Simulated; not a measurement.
# VBa2N6Ca, PBEsol: a self-consistent calculation at fixed positions

Program: an electronic-structure code (development build), plane waves with its own PAW datasets. The cell is a known structure type with other elements put in, at an estimated volume. It was generated, and needn't be a real material.

## Input

Lengths are in Å, energies in eV and positions fractional. Keys for the starting density, mixing and convergence are left out.

```yaml
crystal:
  lattice:
    - [0.0, 5.908879, 0.0]
    - [5.908879, 0.0, 0.0]
    - [2.954439, 2.954439, -4.196576]
  atoms:
    - { symbol: V, position: [0.0, 0.0, 0.0] }
    - { symbol: Ba, position: [0.75, 0.25, 0.5] }
    - { symbol: Ba, position: [0.25, 0.75, 0.5] }
    - { symbol: "N", position: [0.257, 0.212, 0.0] }
    - { symbol: "N", position: [0.212, 0.743, 0.0] }
    - { symbol: "N", position: [0.743, 0.788, 0.0] }
    - { symbol: "N", position: [0.788, 0.257, 0.0] }
    - { symbol: "N", position: [0.231, 0.231, 0.538] }
    - { symbol: "N", position: [0.769, 0.769, 0.462] }
    - { symbol: Ca, position: [0.5, 0.5, 0.0] }
kpoints:
  mp_grid: { grid: [4, 4, 4], shift: [0.0, 0.0, 0.5] }
magnetization:
  spin_polarized: false
scf:
  occupations: { method: fermi_dirac }
  lower_state_search: "off"
hamiltonian:
  pseudopotentials: { kind: paw }
  xc: pbesol
basis:
  ecutwfc: 420
```

## Result

- Free energy: -18674.1924 eV per cell, -1867.4192 eV per atom (its zero depends on the PAW datasets)
- Energy extrapolated to zero smearing: -18674.0243 eV per cell
- Valence electrons: 73
- k-points at the start of the run: 12
- Spin: not polarised

Electrons near each atom are the smooth valence density's integral over a sphere (radii in Å: V 1.40, Ba 1.40, N 1.02, Ca 1.40). The spheres may overlap, only waves up to 11 Å⁻¹ are summed, and the values aren't ionic charges.

| Atom | Electrons |
|---|---|
| V 1 | 13.44 |
| Ba 2 | 7.41 |
| Ba 3 | 7.41 |
| N 4 | 4.57 |
| N 5 | 4.57 |
| N 6 | 4.57 |
| N 7 | 4.57 |
| N 8 | 4.58 |
| N 9 | 4.58 |
| Ca 10 | 9.14 |

Long-wave Fourier components of the smooth valence density, as its integral over the cell times exp(-iG·r), in electrons:

| h k l | d, Å | Re | Im |
|---|---|---|---|
| 0 1 1 | 4.832 | 5.53 | 0.00 |
| 1 0 1 | 4.832 | 5.53 | 0.00 |
| 0 1 0 | 4.832 | 5.53 | 0.00 |
| 1 0 0 | 4.832 | 5.53 | 0.00 |
| 0 0 1 | 4.197 | 14.6 | 0.00 |
| 1 1 1 | 4.178 | 14.2 | 0.00 |
| 1 -1 0 | 4.178 | 14.2 | 0.00 |
| 1 -1 1 | 2.961 | 13.9 | 0.00 |
| 1 -1 -1 | 2.961 | 13.9 | 0.00 |
| 1 1 0 | 2.961 | 13.9 | 0.00 |
| 1 1 2 | 2.961 | 13.9 | 0.00 |
| 0 2 1 | 2.954 | 14.6 | 0.00 |
| 2 0 1 | 2.954 | 14.6 | 0.00 |
| 0 1 -1 | 2.529 | 1.39 | 0.00 |

This state isn't known to be the ground state.
